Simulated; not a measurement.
# PtRb2Br6, PBEsol: a self-consistent calculation at fixed positions

Program: an electronic-structure code (development build), plane waves with its own PAW datasets. The cell is a known structure type with other elements put in, at an estimated volume. It was generated, and needn't be a real material.

## Input

Lengths are in Å, energies in eV and positions fractional. Keys for the starting density, mixing and convergence are left out.

```yaml
crystal:
  lattice:
    - [0.0, 5.037054, 5.037054]
    - [5.037054, 0.0, 5.037054]
    - [5.037054, 5.037054, 0.0]
  atoms:
    - { symbol: Pt, position: [0.0, 0.0, 0.0] }
    - { symbol: Rb, position: [0.25, 0.25, 0.25] }
    - { symbol: Rb, position: [0.75, 0.75, 0.75] }
    - { symbol: Br, position: [0.75, 0.25, 0.25] }
    - { symbol: Br, position: [0.25, 0.75, 0.25] }
    - { symbol: Br, position: [0.25, 0.75, 0.75] }
    - { symbol: Br, position: [0.75, 0.25, 0.75] }
    - { symbol: Br, position: [0.25, 0.25, 0.75] }
    - { symbol: Br, position: [0.75, 0.75, 0.25] }
kpoints:
  mp_grid: { grid: [3, 3, 3], shift: [0.0, 0.0, 0.0] }
magnetization:
  spin_polarized: false
scf:
  occupations: { method: tetrahedron }
  lower_state_search: "off"
hamiltonian:
  pseudopotentials: { kind: paw }
  xc: pbesol
basis:
  ecutwfc: 420
```

## Result

- Free energy: -35245.6241 eV per cell, -3916.1805 eV per atom (its zero depends on the PAW datasets)
- Valence electrons: 78
- k-points at the start of the run: 4
- Spin: not polarised

Electrons near each atom are the smooth valence density's integral over a sphere (radii in Å: Pt 1.40, Rb 1.40, Br 1.40). The spheres may overlap, only waves up to 11 Å⁻¹ are summed, and the values aren't ionic charges.

| Atom | Electrons |
|---|---|
| Pt 1 | 16.94 |
| Rb 2 | 7.45 |
| Rb 3 | 7.45 |
| Br 4 | 6.07 |
| Br 5 | 6.07 |
| Br 6 | 6.07 |
| Br 7 | 6.07 |
| Br 8 | 6.07 |
| Br 9 | 6.07 |

Long-wave Fourier components of the smooth valence density, as its integral over the cell times exp(-iG·r), in electrons:

| h k l | d, Å | Re | Im |
|---|---|---|---|
| 0 0 1 | 5.816 | 15.5 | 0.00 |
| 0 1 0 | 5.816 | 15.5 | 0.00 |
| 1 0 0 | 5.816 | 15.5 | 0.00 |
| 1 1 1 | 5.816 | 15.5 | 0.00 |
| 0 1 1 | 5.037 | 11.8 | 0.00 |
| 1 0 1 | 5.037 | 11.8 | 0.00 |
| 1 1 0 | 5.037 | 11.8 | 0.00 |
| 0 1 -1 | 3.562 | 14.7 | 0.00 |
| 1 0 -1 | 3.562 | 14.7 | 0.00 |
| 1 1 2 | 3.562 | 14.7 | 0.00 |
| 1 2 1 | 3.562 | 14.7 | 0.00 |
| 1 -1 0 | 3.562 | 14.7 | 0.00 |
| 2 1 1 | 3.562 | 14.7 | 0.00 |
| 0 1 2 | 3.038 | 10.9 | 0.00 |

This state isn't known to be the ground state.
